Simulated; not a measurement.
# BaCYbRuO5, r2SCAN: a self-consistent calculation at fixed positions

Program: an electronic-structure code (development build), plane waves with its own PAW datasets. The cell is a crystal's, with a point defect. It was generated, and needn't be a real material.

## Input

Lengths are in Å, energies in eV and positions fractional. Keys for the starting density, mixing and convergence are left out.

```yaml
crystal:
  lattice:
    - [-0.009747, 5.561958, 0.106359]
    - [3.655236, -0.006396, 0.051811]
    - [1.746373, 2.674901, -5.305791]
  atoms:
    - { symbol: Ba, position: [0.517665, 0.497541, 0.00758] }
    - { symbol: C, position: [0.200583, 0.672308, 0.614738] }
    - { symbol: Yb, position: [0.820689, 0.309699, 0.382192] }
    - { symbol: Ru, position: [0.972408, 0.010184, 0.997105] }
    - { symbol: O, position: [0.407893, 0.171574, 0.691362] }
    - { symbol: O, position: [0.913945, 0.148915, 0.692274] }
    - { symbol: O, position: [0.56618, 0.8586, 0.306237] }
    - { symbol: O, position: [0.069885, 0.858131, 0.296009] }
    - { symbol: O, position: [0.99484, 0.51034, 0.997007] }
kpoints:
  mp_grid: { grid: [4, 5, 4], shift: [0.5, 0.0, 0.0] }
magnetization:
  spin_polarized: false
scf:
  occupations: { method: cold, width: 0.2554 }
  lower_state_search: standard
hamiltonian:
  pseudopotentials: { kind: paw }
  xc: r2scan
total_charge: -1
basis:
  ecutwfc: 500
```

## Result

- Free energy: -28737.7260 eV per cell, -3193.0807 eV per atom (its zero depends on the PAW datasets)
- Energy extrapolated to zero smearing: -28737.7821 eV per cell
- Valence electrons: 85
- k-points at the start of the run: 40
- Spin: not polarised

Electrons near each atom are the smooth valence density's integral over a sphere (radii in Å: Ba 1.40, C 1.06, Yb 1.40, Ru 1.40, O 0.95). The spheres may overlap, only waves up to 11 Å⁻¹ are summed, and the values aren't ionic charges.

| Atom | Electrons |
|---|---|
| Ba 1 | 7.53 |
| C 2 | 2.95 |
| Yb 3 | 22.66 |
| Ru 4 | 16.26 |
| O 5 | 5.59 |
| O 6 | 5.72 |
| O 7 | 5.67 |
| O 8 | 5.76 |
| O 9 | 6.03 |

Long-wave Fourier components of the smooth valence density, as its integral over the cell times exp(-iG·r), in electrons:

| h k l | d, Å | Re | Im |
|---|---|---|---|
| 0 0 1 | 5.380 | 0.39 | -12.1 |
| 1 0 0 | 5.018 | 21.6 | 18.4 |
| 1 0 1 | 4.863 | 19.2 | -12.8 |
| 0 1 0 | 3.490 | 5.40 | -15.5 |
| 0 1 1 | 3.430 | 5.83 | 13.6 |
| 1 0 -1 | 3.068 | -6.46 | -3.33 |
| 1 -1 0 | 3.059 | -9.57 | 2.84 |
| 1 1 1 | 3.047 | -10.3 | 2.00 |
| 1 0 2 | 2.963 | -6.11 | 10.2 |
| 2 0 1 | 2.779 | 16.2 | -2.27 |
| 1 1 0 | 2.704 | 19.3 | -8.78 |
| 0 0 2 | 2.690 | 4.25 | 13.1 |
| 1 -1 1 | 2.663 | 19.6 | 9.93 |
| 1 -1 -1 | 2.656 | 18.9 | -9.68 |

This state isn't known to be the ground state.
